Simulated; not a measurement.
# C2Rb2Pd, LDA: a self-consistent calculation at fixed positions

Program: an electronic-structure code (development build), plane waves with its own PAW datasets. The cell is strained, with displaced atoms. It was generated, and needn't be a real material.

## Input

Lengths are in Å, energies in eV and positions fractional. Keys for the starting density, mixing and convergence are left out.

```yaml
crystal:
  lattice:
    - [2.73347, 4.745194, -0.009641]
    - [-2.761557, 4.76141, 0.012185]
    - [-0.021543, 0.00145, 5.439396]
  atoms:
    - { symbol: C, position: [0.019531, 0.989626, 0.38431] }
    - { symbol: C, position: [0.0153, 0.992369, 0.634592] }
    - { symbol: Rb, position: [0.321809, 0.338403, 0.279526] }
    - { symbol: Rb, position: [0.667893, 0.674745, 0.726044] }
    - { symbol: Pd, position: [0.001953, 0.998458, 0.993551] }
kpoints:
  mp_grid: { grid: [4, 4, 4], shift: [0.0, 0.5, 0.0] }
magnetization:
  spin_polarized: false
scf:
  occupations: { method: fermi_dirac }
  lower_state_search: "off"
hamiltonian:
  pseudopotentials: { kind: paw }
  xc: lda
basis:
  ecutwfc: 420
```

## Result

- Free energy: -13671.0790 eV per cell, -2734.2158 eV per atom (its zero depends on the PAW datasets)
- Energy extrapolated to zero smearing: -13671.0787 eV per cell
- Valence electrons: 44
- k-points at the start of the run: 32
- Spin: not polarised

Electrons near each atom are the smooth valence density's integral over a sphere (radii in Å: C 1.06, Rb 1.40, Pd 1.40). The spheres may overlap, only waves up to 11 Å⁻¹ are summed, and the values aren't ionic charges.

| Atom | Electrons |
|---|---|
| C 1 | 3.94 |
| C 2 | 4.04 |
| Rb 3 | 7.45 |
| Rb 4 | 7.45 |
| Pd 5 | 17.47 |

Long-wave Fourier components of the smooth valence density, as its integral over the cell times exp(-iG·r), in electrons:

| h k l | d, Å | Re | Im |
|---|---|---|---|
| 0 0 1 | 5.439 | 8.57 | 0.97 |
| 0 1 0 | 4.769 | 15.5 | 0.78 |
| 1 1 0 | 4.753 | 14.9 | -0.33 |
| 1 0 0 | 4.745 | 15.8 | -1.10 |
| 0 1 1 | 3.599 | 1.40 | 1.13 |
| 1 0 -1 | 3.587 | 19.0 | -0.03 |
| 1 1 1 | 3.580 | 18.6 | 0.69 |
| 1 1 -1 | 3.578 | 1.78 | -0.65 |
| 0 1 -1 | 3.574 | 18.8 | -1.08 |
| 1 0 1 | 3.564 | 1.19 | 0.91 |
| 1 2 0 | 2.752 | 22.1 | -0.28 |
| 1 -1 0 | 2.747 | 22.0 | -0.37 |
| 2 1 0 | 2.738 | 21.9 | -0.64 |
| 0 0 2 | 2.720 | 3.84 | 1.16 |

This state isn't known to be the ground state.
